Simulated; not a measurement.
# V6Ir2, a composed functional: a self-consistent calculation at fixed positions

Program: an electronic-structure code (development build), plane waves with its own PAW datasets. The cell is a known structure type with other elements put in, at an estimated volume. It was generated, and needn't be a real material.

## Input

Lengths are in Å, energies in eV and positions fractional. Keys for the starting density, mixing and convergence are left out.

```yaml
crystal:
  lattice:
    - [4.791299, 0.0, 0.0]
    - [0.0, 4.791299, 0.0]
    - [0.0, 0.0, 4.791299]
  atoms:
    - { symbol: V, position: [0.25, 0.0, 0.5] }
    - { symbol: V, position: [0.5, 0.75, 0.0] }
    - { symbol: V, position: [0.75, 0.0, 0.5] }
    - { symbol: V, position: [0.5, 0.25, 0.0] }
    - { symbol: V, position: [0.0, 0.5, 0.75] }
    - { symbol: V, position: [0.0, 0.5, 0.25] }
    - { symbol: Ir, position: [0.0, 0.0, 0.0] }
    - { symbol: Ir, position: [0.5, 0.5, 0.5] }
kpoints:
  mp_grid: { grid: [4, 4, 4], shift: [0.5, 0.5, 0.5] }
magnetization:
  spin_polarized: false
scf:
  occupations: { method: methfessel_paxton, width: 0.0381 }
  lower_state_search: "off"
hamiltonian:
  pseudopotentials: { kind: paw }
  xc: { exchange: rpw86, correlation: vwn5 }
basis:
  ecutwfc: 420
```

## Result

- Free energy: -41961.3169 eV per cell, -5245.1646 eV per atom (its zero depends on the PAW datasets)
- Energy extrapolated to zero smearing: -41961.3160 eV per cell
- Valence electrons: 112
- k-points at the start of the run: 4
- Spin: not polarised

Electrons near each atom are the smooth valence density's integral over a sphere (radii in Å: V 1.40, Ir 1.40). The spheres may overlap, only waves up to 11 Å⁻¹ are summed, and the values aren't ionic charges.

| Atom | Electrons |
|---|---|
| V 1 | 12.55 |
| V 2 | 12.55 |
| V 3 | 12.55 |
| V 4 | 12.55 |
| V 5 | 12.55 |
| V 6 | 12.55 |
| Ir 7 | 16.24 |
| Ir 8 | 16.24 |

Long-wave Fourier components of the smooth valence density, as its integral over the cell times exp(-iG·r), in electrons:

| h k l | d, Å | Re | Im |
|---|---|---|---|
| 0 1 1 | 3.388 | 3.93 | 0.00 |
| 0 1 -1 | 3.388 | 3.93 | 0.00 |
| 1 0 1 | 3.388 | 3.93 | 0.00 |
| 1 0 -1 | 3.388 | 3.93 | 0.00 |
| 1 1 0 | 3.388 | 3.93 | 0.00 |
| 1 -1 0 | 3.388 | 3.93 | 0.00 |
| 0 0 2 | 2.396 | 29.3 | 0.00 |
| 0 2 0 | 2.396 | 29.3 | 0.00 |
| 2 0 0 | 2.396 | 29.3 | 0.00 |
| 0 1 2 | 2.143 | 24.7 | 0.00 |
| 0 1 -2 | 2.143 | 24.7 | 0.00 |
| 0 2 1 | 2.143 | -24.7 | 0.00 |
| 0 2 -1 | 2.143 | -24.7 | 0.00 |
| 1 0 2 | 2.143 | -24.7 | 0.00 |

This state isn't known to be the ground state.
